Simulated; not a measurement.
# As2Mn2Yb, PBE: a self-consistent calculation at fixed positions

Program: an electronic-structure code (development build), plane waves with its own PAW datasets. The cell matches entry 1525186 of the Crystallography Open Database, at 1.026 times its volume per atom.

## Input

Lengths are in Å, energies in eV and positions fractional. Keys for the starting density, mixing and convergence are left out.

```yaml
crystal:
  lattice:
    - [2.131169, 3.691289, 0.0]
    - [-2.131169, 3.691289, 0.0]
    - [0.0, 0.0, 7.02388]
  atoms:
    - { symbol: As, position: [0.3333, 0.3334, 0.26] }
    - { symbol: As, position: [0.6667, 0.6666, 0.74] }
    - { symbol: Mn, position: [0.3333, 0.3334, 0.62] }
    - { symbol: Mn, position: [0.6667, 0.6666, 0.38] }
    - { symbol: Yb, position: [0.0, 0.0, 0.0] }
kpoints:
  mp_grid: { grid: [5, 5, 3], shift: [0.0, 0.0, 0.0] }
magnetization:
  spin_polarized: false
scf:
  occupations: { method: fermi_dirac }
  lower_state_search: "off"
hamiltonian:
  pseudopotentials: { kind: paw }
  xc: pbe
basis:
  ecutwfc: 420
```

## Result

- Free energy: -31305.3561 eV per cell, -6261.0712 eV per atom (its zero depends on the PAW datasets)
- Energy extrapolated to zero smearing: -31305.1589 eV per cell
- Valence electrons: 84
- k-points at the start of the run: 24
- Spin: not polarised

Electrons near each atom are the smooth valence density's integral over a sphere (radii in Å: As 1.40, Mn 1.40, Yb 1.40). The spheres may overlap, only waves up to 11 Å⁻¹ are summed, and the values aren't ionic charges.

| Atom | Electrons |
|---|---|
| As 1 | 14.15 |
| As 2 | 14.15 |
| Mn 3 | 14.24 |
| Mn 4 | 14.24 |
| Yb 5 | 21.96 |

Long-wave Fourier components of the smooth valence density, as its integral over the cell times exp(-iG·r), in electrons:

| h k l | d, Å | Re | Im |
|---|---|---|---|
| 0 0 1 | 7.024 | -0.04 | 0.00 |
| 0 1 0 | 3.691 | -4.70 | 0.00 |
| 1 0 0 | 3.691 | -4.68 | 0.00 |
| 1 1 0 | 3.691 | -4.68 | 0.00 |
| 0 0 2 | 3.512 | -2.65 | 0.00 |
| 0 1 1 | 3.268 | 20.4 | 0.00 |
| 0 1 -1 | 3.268 | 31.2 | 0.00 |
| 1 0 1 | 3.268 | 20.4 | 0.00 |
| 1 0 -1 | 3.268 | 31.2 | 0.00 |
| 1 1 1 | 3.268 | 31.2 | 0.00 |
| 1 1 -1 | 3.268 | 20.4 | 0.00 |
| 0 1 2 | 2.544 | 9.00 | 0.00 |
| 0 1 -2 | 2.544 | 37.1 | 0.00 |
| 1 0 2 | 2.544 | 8.99 | 0.00 |

This state isn't known to be the ground state.
